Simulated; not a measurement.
# Er4Sb8Ni4, r2SCAN: a self-consistent calculation at fixed positions

Program: an electronic-structure code (development build), plane waves with its own PAW datasets. The cell is a known structure type with other elements put in, at an estimated volume. It was generated, and needn't be a real material.

## Input

Lengths are in Å, energies in eV and positions fractional. Keys for the starting density, mixing and convergence are left out.

```yaml
crystal:
  lattice:
    - [0.0, 9.230954, 0.0]
    - [4.504881, 0.0, 0.0]
    - [2.25244, 4.615477, -8.618294]
  atoms:
    - { symbol: Er, position: [0.70395, 0.20395, 0.5921] }
    - { symbol: Er, position: [0.29605, 0.79605, 0.4079] }
    - { symbol: Er, position: [0.26022, 0.0, 0.0] }
    - { symbol: Er, position: [0.73978, 0.0, 0.0] }
    - { symbol: Sb, position: [0.35258, 0.19582, 0.60836] }
    - { symbol: Sb, position: [0.03906, 0.19582, 0.60836] }
    - { symbol: Sb, position: [0.64742, 0.80418, 0.39164] }
    - { symbol: Sb, position: [0.96094, 0.80418, 0.39164] }
    - { symbol: Sb, position: [0.92037, 0.42037, 0.15926] }
    - { symbol: Sb, position: [0.07963, 0.57963, 0.84074] }
    - { symbol: Sb, position: [0.57696, 0.57696, 0.84608] }
    - { symbol: Sb, position: [0.42304, 0.42304, 0.15392] }
    - { symbol: Ni, position: [0.60116, 0.35219, 0.29562] }
    - { symbol: Ni, position: [0.10322, 0.35219, 0.29562] }
    - { symbol: Ni, position: [0.39884, 0.64781, 0.70438] }
    - { symbol: Ni, position: [0.89678, 0.64781, 0.70438] }
kpoints:
  mp_grid: { grid: [3, 4, 2], shift: [0.5, 0.0, 0.0] }
magnetization:
  spin_polarized: false
scf:
  occupations: { method: gaussian, width: 0.0895 }
  lower_state_search: standard
hamiltonian:
  pseudopotentials: { kind: paw }
  xc: r2scan
basis:
  ecutwfc: 500
```

## Result

- Free energy: -123769.3151 eV per cell, -7735.5822 eV per atom (its zero depends on the PAW datasets)
- Energy extrapolated to zero smearing: -123769.1017 eV per cell
- Valence electrons: 280
- k-points at the start of the run: 14
- Spin: not polarised

Electrons near each atom are the smooth valence density's integral over a sphere (radii in Å: Er 1.40, Sb 1.40, Ni 1.38). The spheres may overlap, only waves up to 11 Å⁻¹ are summed, and the values aren't ionic charges.

| Atom | Electrons |
|---|---|
| Er 1 | 20.00 |
| Er 2 | 20.00 |
| Er 3 | 19.86 |
| Er 4 | 19.86 |
| Sb 5 | 13.27 |
| Sb 6 | 13.26 |
| Sb 7 | 13.27 |
| Sb 8 | 13.26 |
| Sb 9 | 13.18 |
| Sb 10 | 13.18 |
| Sb 11 | 13.31 |
| Sb 12 | 13.31 |
| Ni 13 | 17.72 |
| Ni 14 | 17.72 |
| Ni 15 | 17.72 |
| Ni 16 | 17.72 |

Long-wave Fourier components of the smooth valence density, as its integral over the cell times exp(-iG·r), in electrons:

| h k l | d, Å | Re | Im |
|---|---|---|---|
| 0 0 1 | 8.618 | -25.4 | 0.00 |
| 1 0 0 | 8.137 | -4.67 | 0.00 |
| 1 0 1 | 8.137 | -4.67 | 0.00 |
| 1 0 2 | 4.878 | 2.34 | 0.00 |
| 1 0 -1 | 4.878 | 2.34 | 0.00 |
| 2 0 1 | 4.615 | -34.7 | 0.00 |
| 0 1 0 | 4.359 | -17.4 | 0.00 |
| 0 1 1 | 4.359 | -17.4 | 0.00 |
| 0 0 2 | 4.309 | -11.7 | 0.00 |
| 2 0 0 | 4.069 | -7.45 | 0.00 |
| 2 0 2 | 4.069 | -7.44 | 0.00 |
| 1 1 1 | 4.048 | -11.7 | 0.00 |
| 1 -1 0 | 4.048 | -11.7 | 0.00 |
| 1 1 0 | 3.664 | 7.97 | 0.00 |

This state isn't known to be the ground state.
